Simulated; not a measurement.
# Co4As12, PBE: a self-consistent calculation at fixed positions

Program: an electronic-structure code (development build), plane waves with its own PAW datasets. The cell matches entry 2106188 of the Crystallography Open Database, at 1.045 times its volume per atom.

## Input

Lengths are in Å, energies in eV and positions fractional. Keys for the starting density, mixing and convergence are left out.

```yaml
crystal:
  lattice:
    - [-4.157506, 4.157506, 4.157506]
    - [4.157506, -4.157506, 4.157506]
    - [4.157506, 4.157506, -4.157506]
  atoms:
    - { symbol: Co, position: [0.5, 0.5, 0.5] }
    - { symbol: Co, position: [0.0, 0.0, 0.5] }
    - { symbol: Co, position: [0.5, 0.0, 0.0] }
    - { symbol: Co, position: [0.0, 0.5, 0.0] }
    - { symbol: As, position: [0.4934, 0.1503, 0.3431] }
    - { symbol: As, position: [0.8072, 0.1503, 0.6569] }
    - { symbol: As, position: [0.5066, 0.8497, 0.6569] }
    - { symbol: As, position: [0.1928, 0.8497, 0.3431] }
    - { symbol: As, position: [0.3431, 0.4934, 0.1503] }
    - { symbol: As, position: [0.6569, 0.8072, 0.1503] }
    - { symbol: As, position: [0.6569, 0.5066, 0.8497] }
    - { symbol: As, position: [0.3431, 0.1928, 0.8497] }
    - { symbol: As, position: [0.1503, 0.3431, 0.4934] }
    - { symbol: As, position: [0.1503, 0.6569, 0.8072] }
    - { symbol: As, position: [0.8497, 0.6569, 0.5066] }
    - { symbol: As, position: [0.8497, 0.3431, 0.1928] }
kpoints:
  mp_grid: { grid: [3, 3, 3], shift: [0.5, 0.5, 0.5] }
magnetization:
  spin_polarized: false
scf:
  occupations: { method: fermi_dirac }
  lower_state_search: "off"
hamiltonian:
  pseudopotentials: { kind: paw }
  xc: pbe
basis:
  ecutwfc: 420
```

## Result

- Free energy: -78783.0031 eV per cell, -4923.9377 eV per atom (its zero depends on the PAW datasets)
- Energy extrapolated to zero smearing: -78782.9926 eV per cell
- Valence electrons: 248
- k-points at the start of the run: 4
- Spin: not polarised

Electrons near each atom are the smooth valence density's integral over a sphere (radii in Å: Co 1.39, As 1.40). The spheres may overlap, only waves up to 11 Å⁻¹ are summed, and the values aren't ionic charges.

| Atom | Electrons |
|---|---|
| Co 1 | 17.13 |
| Co 2 | 17.13 |
| Co 3 | 17.13 |
| Co 4 | 17.13 |
| As 5 | 14.10 |
| As 6 | 14.10 |
| As 7 | 14.10 |
| As 8 | 14.10 |
| As 9 | 14.10 |
| As 10 | 14.10 |
| As 11 | 14.10 |
| As 12 | 14.10 |
| As 13 | 14.10 |
| As 14 | 14.10 |
| As 15 | 14.10 |
| As 16 | 14.10 |

Long-wave Fourier components of the smooth valence density, as its integral over the cell times exp(-iG·r), in electrons:

| h k l | d, Å | Re | Im |
|---|---|---|---|
| 0 0 1 | 5.880 | -15.3 | 0.00 |
| 0 1 0 | 5.880 | -15.3 | 0.00 |
| 0 1 -1 | 5.880 | -15.3 | 0.00 |
| 1 0 0 | 5.880 | -15.3 | 0.00 |
| 1 0 -1 | 5.880 | -15.3 | 0.00 |
| 1 -1 0 | 5.880 | -15.3 | 0.00 |
| 1 1 -1 | 4.157 | -43.7 | 0.00 |
| 1 -1 1 | 4.157 | -43.7 | 0.00 |
| 1 -1 -1 | 4.157 | -43.7 | 0.00 |
| 0 1 1 | 3.395 | -16.4 | 0.00 |
| 0 1 -2 | 3.395 | -16.4 | 0.00 |
| 0 2 -1 | 3.395 | -16.4 | 0.00 |
| 1 0 1 | 3.395 | -16.4 | 0.00 |
| 1 0 -2 | 3.395 | -16.4 | 0.00 |

This state isn't known to be the ground state.
